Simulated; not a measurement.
# Sc2Sn4C5P, PBE: a self-consistent calculation at fixed positions

Program: an electronic-structure code (development build), plane waves with its own PAW datasets. The cell is a crystal's, with a point defect. It was generated, and needn't be a real material.

## Input

Lengths are in Å, energies in eV and positions fractional. Keys for the starting density, mixing and convergence are left out.

```yaml
crystal:
  lattice:
    - [3.888943, -0.046333, 0.107022]
    - [-1.984598, 3.270677, -0.029739]
    - [-1.518079, 1.218463, 15.879136]
  atoms:
    - { symbol: Sc, position: [0.632986, 0.396915, 0.884448] }
    - { symbol: Sn, position: [0.179061, 0.820045, 0.527982] }
    - { symbol: Sn, position: [0.340319, 0.644735, 0.052441] }
    - { symbol: C, position: [0.996505, 0.001083, 0.003114] }
    - { symbol: C, position: [0.252509, 0.727335, 0.797031] }
    - { symbol: Sn, position: [0.066056, 0.920229, 0.203662] }
    - { symbol: Sc, position: [0.899446, 0.115577, 0.691017] }
    - { symbol: C, position: [0.528872, 0.462325, 0.592922] }
    - { symbol: C, position: [0.386968, 0.595557, 0.196203] }
    - { symbol: Sn, position: [0.439805, 0.525683, 0.350215] }
    - { symbol: C, position: [0.127901, 0.87926, 0.384902] }
    - { symbol: P, position: [0.667531, 0.190844, 0.1431] }
kpoints:
  mp_grid: { grid: [5, 6, 2], shift: [0.0, 0.5, 0.5] }
magnetization:
  spin_polarized: false
scf:
  occupations: { method: fermi_dirac }
  lower_state_search: "off"
hamiltonian:
  pseudopotentials: { kind: paw }
  xc: pbe
basis:
  ecutwfc: 420
```

## Result

- Free energy: -30363.2935 eV per cell, -2530.2745 eV per atom (its zero depends on the PAW datasets)
- Energy extrapolated to zero smearing: -30363.1991 eV per cell
- Valence electrons: 103
- k-points at the start of the run: 30
- Spin: not polarised

Electrons near each atom are the smooth valence density's integral over a sphere (radii in Å: Sc 1.40, Sn 1.40, C 1.06, P 1.39). The spheres may overlap, only waves up to 11 Å⁻¹ are summed, and the values aren't ionic charges.

| Atom | Electrons |
|---|---|
| Sc 1 | 9.24 |
| Sn 2 | 12.23 |
| Sn 3 | 12.55 |
| C 4 | 3.49 |
| C 5 | 3.32 |
| Sn 6 | 12.95 |
| Sc 7 | 9.21 |
| C 8 | 3.44 |
| C 9 | 3.89 |
| Sn 10 | 12.37 |
| C 11 | 3.65 |
| P 12 | 5.41 |

Long-wave Fourier components of the smooth valence density, as its integral over the cell times exp(-iG·r), in electrons:

| h k l | d, Å | Re | Im |
|---|---|---|---|
| 0 0 1 | 15.905 | 2.67 | -13.2 |
| 0 0 2 | 7.953 | -0.10 | -8.22 |
| 0 0 3 | 5.302 | -1.63 | 1.62 |
| 0 0 4 | 3.976 | -3.57 | -3.68 |
| 1 -1 0 | 3.356 | 7.46 | -2.21 |
| 1 -1 -1 | 3.352 | -1.31 | 16.0 |
| 1 0 0 | 3.302 | -1.36 | -17.0 |
| 1 0 -1 | 3.242 | 8.78 | 1.75 |
| 0 1 0 | 3.236 | -2.61 | 15.0 |
| 1 0 1 | 3.224 | -17.2 | 7.84 |
| 0 1 1 | 3.224 | 7.41 | -1.74 |
| 1 -1 1 | 3.219 | -1.80 | -3.48 |
| 1 -1 -2 | 3.210 | -17.6 | -9.22 |
| 0 0 5 | 3.181 | 2.12 | 4.65 |

This state isn't known to be the ground state.
